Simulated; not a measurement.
# CsF6IrRb2, PBE: a self-consistent calculation at fixed positions

Program: an electronic-structure code (development build), plane waves with its own PAW datasets. The cell is a known structure type with other elements put in, at an estimated volume. It was generated, and needn't be a real material.

## Input

Lengths are in Å, energies in eV and positions fractional. Keys for the starting density, mixing and convergence are left out.

```yaml
crystal:
  lattice:
    - [0.0, 4.487983, 4.487983]
    - [4.487983, 0.0, 4.487983]
    - [4.487983, 4.487983, 0.0]
  atoms:
    - { symbol: Cs, position: [0.5, 0.5, 0.5] }
    - { symbol: F, position: [0.776, 0.224, 0.224] }
    - { symbol: F, position: [0.224, 0.776, 0.224] }
    - { symbol: F, position: [0.224, 0.776, 0.776] }
    - { symbol: F, position: [0.776, 0.224, 0.776] }
    - { symbol: F, position: [0.224, 0.224, 0.776] }
    - { symbol: F, position: [0.776, 0.776, 0.224] }
    - { symbol: Ir, position: [0.0, 0.0, 0.0] }
    - { symbol: Rb, position: [0.25, 0.25, 0.25] }
    - { symbol: Rb, position: [0.75, 0.75, 0.75] }
kpoints:
  mp_grid: { grid: [4, 4, 4], shift: [0.0, 0.0, 0.0] }
magnetization:
  spin_polarized: false
scf:
  occupations: { method: fermi_dirac }
  lower_state_search: "off"
hamiltonian:
  pseudopotentials: { kind: paw }
  xc: pbe
basis:
  ecutwfc: 420
```

## Result

- Free energy: -28995.1590 eV per cell, -2899.5159 eV per atom (its zero depends on the PAW datasets)
- Energy extrapolated to zero smearing: -28995.1590 eV per cell
- Valence electrons: 86
- k-points at the start of the run: 8
- Spin: not polarised

Electrons near each atom are the smooth valence density's integral over a sphere (radii in Å: Cs 1.40, F 0.96, Ir 1.40, Rb 1.40). The spheres may overlap, only waves up to 11 Å⁻¹ are summed, and the values aren't ionic charges.

| Atom | Electrons |
|---|---|
| Cs 1 | 6.90 |
| F 2 | 6.73 |
| F 3 | 6.73 |
| F 4 | 6.73 |
| F 5 | 6.73 |
| F 6 | 6.73 |
| F 7 | 6.73 |
| Ir 8 | 16.30 |
| Rb 9 | 7.44 |
| Rb 10 | 7.44 |

Long-wave Fourier components of the smooth valence density, as its integral over the cell times exp(-iG·r), in electrons:

| h k l | d, Å | Re | Im |
|---|---|---|---|
| 0 0 1 | 5.182 | 14.1 | 0.00 |
| 0 1 0 | 5.182 | 14.1 | 0.00 |
| 1 0 0 | 5.182 | 14.1 | 0.00 |
| 1 1 1 | 5.182 | 14.1 | 0.00 |
| 0 1 1 | 4.488 | 19.7 | 0.00 |
| 1 0 1 | 4.488 | 19.7 | 0.00 |
| 1 1 0 | 4.488 | 19.7 | 0.00 |
| 0 1 -1 | 3.174 | 12.5 | 0.00 |
| 1 0 -1 | 3.174 | 12.5 | 0.00 |
| 1 1 2 | 3.174 | 12.5 | 0.00 |
| 1 -1 0 | 3.174 | 12.5 | 0.00 |
| 1 2 1 | 3.174 | 12.5 | 0.00 |
| 2 1 1 | 3.174 | 12.5 | 0.00 |
| 0 1 2 | 2.706 | 4.97 | 0.00 |

This state isn't known to be the ground state.
